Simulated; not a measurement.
# CuO2Ca2Br2, r2SCAN: a self-consistent calculation at fixed positions

Program: an electronic-structure code (development build), plane waves with its own PAW datasets. The cell is strained, with displaced atoms. It was generated, and needn't be a real material.

## Input

Lengths are in Å, energies in eV and positions fractional. Keys for the starting density, mixing and convergence are left out.

```yaml
crystal:
  lattice:
    - [0.10131, 3.976851, 0.065974]
    - [3.813882, 0.10131, -0.058527]
    - [2.087971, 1.892116, -8.917377]
  atoms:
    - { symbol: Cu, position: [0.010185, 0.01629, 0.99052] }
    - { symbol: O, position: [0.492076, 0.015313, 0.994053] }
    - { symbol: O, position: [0.999427, 0.502943, 0.001988] }
    - { symbol: Ca, position: [0.410746, 0.416708, 0.189046] }
    - { symbol: Ca, position: [0.582601, 0.587688, 0.821875] }
    - { symbol: Br, position: [0.18299, 0.156057, 0.669787] }
    - { symbol: Br, position: [0.826542, 0.838768, 0.336139] }
kpoints:
  mp_grid: { grid: [5, 5, 2], shift: [0.0, 0.5, 0.5] }
magnetization:
  spin_polarized: true
scf:
  occupations: { method: fermi_dirac, width: 0.0218 }
hamiltonian:
  pseudopotentials: { kind: paw }
  xc: r2scan
basis:
  ecutwfc: 500
```

## Result

- Free energy: -17007.0193 eV per cell, -2429.5742 eV per atom (its zero depends on the PAW datasets)
- Energy extrapolated to zero smearing: -17007.0184 eV per cell
- Valence electrons: 65
- k-points at the start of the run: 25
- Spin: collinear
- Total spin moment of the cell: about 0.0 μB

Electrons near each atom are the smooth valence density's integral over a sphere (radii in Å: Cu 1.40, O 0.95, Ca 1.40, Br 1.40). The spheres may overlap, only waves up to 11 Å⁻¹ are summed, and the values aren't ionic charges. The spin moments are the program's own, from other spheres that don't overlap.

| Atom | Electrons | Spin moment, μB |
|---|---|---|
| Cu 1 | 19.19 | -0.03 |
| O 2 | 5.69 | -0.01 |
| O 3 | 5.71 | 0.00 |
| Ca 4 | 8.37 | 0.00 |
| Ca 5 | 8.45 | 0.00 |
| Br 6 | 6.15 | 0.00 |
| Br 7 | 6.16 | 0.00 |

Long-wave Fourier components of the smooth valence density, as its integral over the cell times exp(-iG·r), in electrons:

| h k l | d, Å | Re | Im |
|---|---|---|---|
| 0 0 1 | 8.914 | 31.0 | 1.12 |
| 0 0 2 | 4.457 | 12.8 | 3.07 |
| 1 0 0 | 3.905 | 8.06 | -1.60 |
| 1 0 1 | 3.848 | 9.70 | -0.67 |
| 0 1 1 | 3.749 | 8.71 | -0.31 |
| 0 1 0 | 3.701 | 8.72 | -1.76 |
| 1 0 -1 | 3.355 | 9.41 | -1.66 |
| 0 1 2 | 3.253 | 10.6 | 0.29 |
| 1 0 2 | 3.251 | 10.6 | 0.45 |
| 0 1 -1 | 3.162 | 9.52 | -3.18 |
| 0 0 3 | 2.971 | 18.2 | 3.68 |
| 1 1 1 | 2.824 | 21.0 | -1.80 |
| 1 0 -2 | 2.699 | 25.8 | -1.37 |
| 1 1 0 | 2.693 | 7.69 | -1.97 |

This state isn't known to be the ground state.
